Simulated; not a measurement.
# F6NaMnCs2, HSE06: a self-consistent calculation at fixed positions

Program: an electronic-structure code (development build), plane waves with its own PAW datasets. The cell matches entry 1535062 of the Crystallography Open Database, at 1.017 times its volume per atom.

## Input

Lengths are in Å, energies in eV and positions fractional. Keys for the starting density, mixing and convergence are left out.

```yaml
crystal:
  lattice:
    - [0.0, 4.40603, 4.40603]
    - [4.40603, 0.0, 4.40603]
    - [4.40603, 4.40603, 0.0]
  atoms:
    - { symbol: F, position: [0.785, 0.215, 0.215] }
    - { symbol: F, position: [0.215, 0.785, 0.215] }
    - { symbol: F, position: [0.215, 0.785, 0.785] }
    - { symbol: F, position: [0.785, 0.215, 0.785] }
    - { symbol: F, position: [0.215, 0.215, 0.785] }
    - { symbol: F, position: [0.785, 0.785, 0.215] }
    - { symbol: Na, position: [0.5, 0.5, 0.5] }
    - { symbol: Mn, position: [0.0, 0.0, 0.0] }
    - { symbol: Cs, position: [0.25, 0.25, 0.25] }
    - { symbol: Cs, position: [0.75, 0.75, 0.75] }
kpoints:
  mp_grid: { grid: [2, 2, 2], shift: [0, 0, 0] }
magnetization:
  spin_polarized: false
scf:
  occupations: { method: gaussian, width: 0.0102 }
hamiltonian:
  pseudopotentials: { kind: paw }
  xc: hse06
basis:
  ecutwfc: 420
```

## Result

The hybrid ran on the mesh above. Its free energy and density were then corrected to a 4×4×4 mesh, by adding the change that a PBE run showed between the two meshes.

- Free energy: -21591.3889 eV per cell, -2159.1389 eV per atom (its zero depends on the PAW datasets)
- Valence electrons: 84
- k-points at the start of the run: 3
- Spin: not polarised

Electrons near each atom are the smooth valence density's integral over a sphere (radii in Å: F 0.96, Na 1.40, Mn 1.40, Cs 1.40). The spheres may overlap, only waves up to 11 Å⁻¹ are summed, and the values aren't ionic charges.

| Atom | Electrons |
|---|---|
| F 1 | 6.75 |
| F 2 | 6.75 |
| F 3 | 6.75 |
| F 4 | 6.75 |
| F 5 | 6.75 |
| F 6 | 6.75 |
| Na 7 | 8.17 |
| Mn 8 | 15.59 |
| Cs 9 | 6.71 |
| Cs 10 | 6.71 |

Long-wave Fourier components of the smooth valence density, as its integral over the cell times exp(-iG·r), in electrons:

| h k l | d, Å | Re | Im |
|---|---|---|---|
| 0 0 1 | 5.088 | 13.5 | 0.00 |
| 0 1 0 | 5.088 | 13.5 | 0.00 |
| 1 0 0 | 5.088 | 13.5 | 0.00 |
| 1 1 1 | 5.088 | 13.5 | 0.00 |
| 0 1 1 | 4.406 | 23.1 | 0.00 |
| 1 0 1 | 4.406 | 23.1 | 0.00 |
| 1 1 0 | 4.406 | 23.1 | 0.00 |
| 0 1 -1 | 3.115 | 14.4 | 0.00 |
| 1 0 -1 | 3.115 | 14.4 | 0.00 |
| 1 1 2 | 3.115 | 14.4 | 0.00 |
| 1 2 1 | 3.115 | 14.4 | 0.00 |
| 1 -1 0 | 3.115 | 14.4 | 0.00 |
| 2 1 1 | 3.115 | 14.4 | 0.00 |
| 0 1 2 | 2.657 | 1.29 | 0.00 |

This state isn't known to be the ground state.
